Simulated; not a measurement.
# Cs2La2Cd2Te6, a composed functional: a self-consistent calculation at fixed positions

Program: an electronic-structure code (development build), plane waves with its own PAW datasets. The cell matches entry 4304174 of the Crystallography Open Database, at 0.977 times its volume per atom.

## Input

Lengths are in Å, energies in eV and positions fractional. Keys for the starting density, mixing and convergence are left out.

```yaml
crystal:
  lattice:
    - [2.30176585, 8.28679368, 0.0]
    - [2.30176585, -8.28679368, 0.0]
    - [0.0, 0.0, -12.07444683]
  atoms:
    - { symbol: Cs, position: [0.74568, 0.25432, 0.75] }
    - { symbol: Cs, position: [0.25432, 0.74568, 0.25] }
    - { symbol: La, position: [0.0, 0.0, 0.5] }
    - { symbol: La, position: [0.0, 0.0, 0.0] }
    - { symbol: Cd, position: [0.46032, 0.53968, 0.75] }
    - { symbol: Cd, position: [0.53968, 0.46032, 0.25] }
    - { symbol: Te, position: [0.0644, 0.9356, 0.75] }
    - { symbol: Te, position: [0.9356, 0.0644, 0.25] }
    - { symbol: Te, position: [0.37156, 0.62844, 0.55545] }
    - { symbol: Te, position: [0.62844, 0.37156, 0.05545] }
    - { symbol: Te, position: [0.62844, 0.37156, 0.44455] }
    - { symbol: Te, position: [0.37156, 0.62844, 0.94455] }
kpoints:
  mp_grid: { grid: [4, 4, 2], shift: [0.5, 0.5, 0.5] }
magnetization:
  spin_polarized: false
scf:
  occupations: { method: fermi_dirac, width: 0.0124 }
  lower_state_search: "off"
hamiltonian:
  pseudopotentials: { kind: paw }
  xc: { exchange: r2scan, correlation: pbe }
basis:
  ecutwfc: 500
```

## Result

- Free energy: -82418.1891 eV per cell, -6868.1824 eV per atom (its zero depends on the PAW datasets)
- Energy extrapolated to zero smearing: -82418.1891 eV per cell
- Valence electrons: 176
- k-points at the start of the run: 6
- Spin: not polarised

Electrons near each atom are the smooth valence density's integral over a sphere (radii in Å: Cs 1.40, La 1.40, Cd 1.40, Te 1.40). The spheres may overlap, only waves up to 11 Å⁻¹ are summed, and the values aren't ionic charges.

| Atom | Electrons |
|---|---|
| Cs 1 | 6.70 |
| Cs 2 | 6.70 |
| La 3 | 8.12 |
| La 4 | 8.12 |
| Cd 5 | 18.74 |
| Cd 6 | 18.74 |
| Te 7 | 14.25 |
| Te 8 | 14.25 |
| Te 9 | 14.22 |
| Te 10 | 14.22 |
| Te 11 | 14.22 |
| Te 12 | 14.22 |

Long-wave Fourier components of the smooth valence density, as its integral over the cell times exp(-iG·r), in electrons:

| h k l | d, Å | Re | Im |
|---|---|---|---|
| 1 -1 0 | 8.287 | 54.3 | 0.00 |
| 1 -1 1 | 6.832 | -15.6 | 0.00 |
| 1 -1 -1 | 6.832 | 15.6 | 0.00 |
| 0 0 2 | 6.037 | -17.5 | 0.00 |
| 1 -1 2 | 4.880 | -23.7 | 0.00 |
| 1 -1 -2 | 4.880 | -23.7 | 0.00 |
| 0 1 0 | 4.436 | -30.5 | 0.00 |
| 1 0 0 | 4.436 | -30.5 | 0.00 |
| 0 1 1 | 4.164 | -19.3 | 0.00 |
| 0 1 -1 | 4.164 | 19.3 | 0.00 |
| 1 0 1 | 4.164 | 19.3 | 0.00 |
| 1 0 -1 | 4.164 | -19.3 | 0.00 |
| 2 -2 0 | 4.143 | -9.61 | 0.00 |
| 2 -2 1 | 3.919 | -2.70 | 0.00 |

This state isn't known to be the ground state.
